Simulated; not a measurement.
# Bi4C10Ge2, a composed functional: a self-consistent calculation at fixed positions

Program: an electronic-structure code (development build), plane waves with its own PAW datasets. The cell is a known structure type with other elements put in, at an estimated volume, with no exact symmetry. It was generated, and needn't be a real material.

## Input

Lengths are in Å, energies in eV and positions fractional. Keys for the starting density, mixing and convergence are left out.

```yaml
crystal:
  lattice:
    - [-0.04753094, 5.68573212, 0.0744473]
    - [8.08340296, -2.91064942, -0.14661856]
    - [0.07507565, -0.07286125, -5.33359502]
  atoms:
    - { symbol: Bi, position: [0.390782, 0.327284, 0.746193] }
    - { symbol: Bi, position: [0.604174, 0.66586, 0.251396] }
    - { symbol: Bi, position: [0.062407, 0.660399, 0.747244] }
    - { symbol: Bi, position: [0.938032, 0.3312, 0.254624] }
    - { symbol: C, position: [0.570941, 0.000851, 0.457917] }
    - { symbol: C, position: [0.425606, 0.999432, 0.973026] }
    - { symbol: C, position: [0.267333, 0.188689, 0.327021] }
    - { symbol: C, position: [0.734337, 0.809004, 0.824041] }
    - { symbol: C, position: [0.066958, 0.805325, 0.332066] }
    - { symbol: C, position: [0.946029, 0.199016, 0.827937] }
    - { symbol: Ge, position: [0.682398, 0.000573, 0.789136] }
    - { symbol: Ge, position: [0.306205, 0.992221, 0.294083] }
    - { symbol: C, position: [0.732579, 0.509314, 0.534191] }
    - { symbol: C, position: [0.269389, 0.501346, 0.034686] }
    - { symbol: C, position: [0.235663, 0.496004, 0.5174] }
    - { symbol: C, position: [0.774027, 0.511084, 0.027554] }
kpoints:
  mp_grid: { grid: [4, 3, 4], shift: [0.5, 0.0, 0.0] }
magnetization:
  spin_polarized: false
scf:
  occupations: { method: fermi_dirac, width: 0.0375 }
  lower_state_search: "off"
hamiltonian:
  pseudopotentials: { kind: paw }
  xc: { exchange: rpbe, correlation: lyp }
basis:
  ecutwfc: 420
```

## Result

- Free energy: -60665.6492 eV per cell, -3791.6031 eV per atom (its zero depends on the PAW datasets)
- Energy extrapolated to zero smearing: -60665.6175 eV per cell
- Valence electrons: 128
- k-points at the start of the run: 24
- Spin: not polarised

Electrons near each atom are the smooth valence density's integral over a sphere (radii in Å: Bi 1.40, C 1.06, Ge 1.40). The spheres may overlap, only waves up to 11 Å⁻¹ are summed, and the values aren't ionic charges.

| Atom | Electrons |
|---|---|
| Bi 1 | 12.89 |
| Bi 2 | 12.95 |
| Bi 3 | 12.96 |
| Bi 4 | 12.89 |
| C 5 | 3.89 |
| C 6 | 3.80 |
| C 7 | 3.58 |
| C 8 | 3.59 |
| C 9 | 3.70 |
| C 10 | 3.54 |
| Ge 11 | 14.57 |
| Ge 12 | 14.95 |
| C 13 | 3.61 |
| C 14 | 3.54 |
| C 15 | 3.58 |
| C 16 | 3.55 |

Long-wave Fourier components of the smooth valence density, as its integral over the cell times exp(-iG·r), in electrons:

| h k l | d, Å | Re | Im |
|---|---|---|---|
| 0 1 0 | 8.056 | -2.82 | 0.35 |
| 1 -1 0 | 5.387 | -6.79 | 0.15 |
| 1 0 0 | 5.333 | -6.29 | -0.99 |
| 0 0 1 | 5.331 | -1.41 | -0.39 |
| 0 1 1 | 4.503 | 0.98 | -0.10 |
| 0 1 -1 | 4.391 | -0.82 | 0.24 |
| 0 2 0 | 4.028 | 10.5 | -0.57 |
| 1 -2 0 | 3.936 | -21.1 | 0.13 |
| 1 1 0 | 3.873 | -21.3 | -0.84 |
| 1 -1 -1 | 3.856 | 6.40 | 6.66 |
| 1 0 -1 | 3.800 | 6.52 | 6.60 |
| 1 0 1 | 3.741 | -6.79 | 6.13 |
| 1 -1 1 | 3.726 | -6.51 | 6.25 |
| 0 2 1 | 3.257 | 1.19 | -0.85 |

This state isn't known to be the ground state.
